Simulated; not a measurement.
# SnP, PBE: a self-consistent calculation at fixed positions

Program: an electronic-structure code (development build), plane waves with its own PAW datasets. The cell matches entry 4343767 of the Crystallography Open Database, at 1.019 times its volume per atom.

## Input

Lengths are in Å, energies in eV and positions fractional. Keys for the starting density, mixing and convergence are left out.

```yaml
crystal:
  lattice:
    - [0.0, 3.855494, 0.0]
    - [3.855494, 0.0, 0.0]
    - [1.927747, 1.927747, -3.000562]
  atoms:
    - { symbol: Sn, position: [0.0, 0.0, 0.0] }
    - { symbol: P, position: [0.428, 0.428, 0.144] }
kpoints:
  mp_grid: { grid: [6, 6, 6], shift: [0.0, 0.0, 0.0] }
magnetization:
  spin_polarized: false
scf:
  occupations: { method: fermi_dirac }
  lower_state_search: "off"
hamiltonian:
  pseudopotentials: { kind: paw }
  xc: pbe
basis:
  ecutwfc: 420
```

## Result

- Free energy: -6779.8964 eV per cell, -3389.9482 eV per atom (its zero depends on the PAW datasets)
- Energy extrapolated to zero smearing: -6779.8848 eV per cell
- Valence electrons: 19
- k-points at the start of the run: 30
- Spin: not polarised

Electrons near each atom are the smooth valence density's integral over a sphere (radii in Å: Sn 1.40, P 1.39). The spheres may overlap, only waves up to 11 Å⁻¹ are summed, and the values aren't ionic charges.

| Atom | Electrons |
|---|---|
| Sn 1 | 12.22 |
| P 2 | 4.47 |

Long-wave Fourier components of the smooth valence density, as its integral over the cell times exp(-iG·r), in electrons:

| h k l | d, Å | Re | Im |
|---|---|---|---|
| 0 1 0 | 3.244 | 6.77 | -0.91 |
| 0 1 1 | 3.244 | 6.77 | 0.91 |
| 1 0 0 | 3.244 | 6.77 | -0.91 |
| 1 0 1 | 3.244 | 6.77 | 0.91 |
| 0 0 1 | 3.001 | 9.22 | -1.44 |
| 1 1 1 | 2.726 | 8.85 | 0.00 |
| 1 -1 0 | 2.726 | 8.85 | 0.00 |
| 1 1 0 | 2.018 | 5.47 | 0.24 |
| 1 1 2 | 2.018 | 5.47 | -0.24 |
| 1 -1 1 | 2.018 | 5.47 | -0.24 |
| 1 -1 -1 | 2.018 | 5.47 | 0.24 |
| 0 2 1 | 1.928 | 5.14 | 0.00 |
| 2 0 1 | 1.928 | 5.14 | 0.00 |
| 0 1 2 | 1.776 | 4.37 | -0.04 |

This state isn't known to be the ground state.
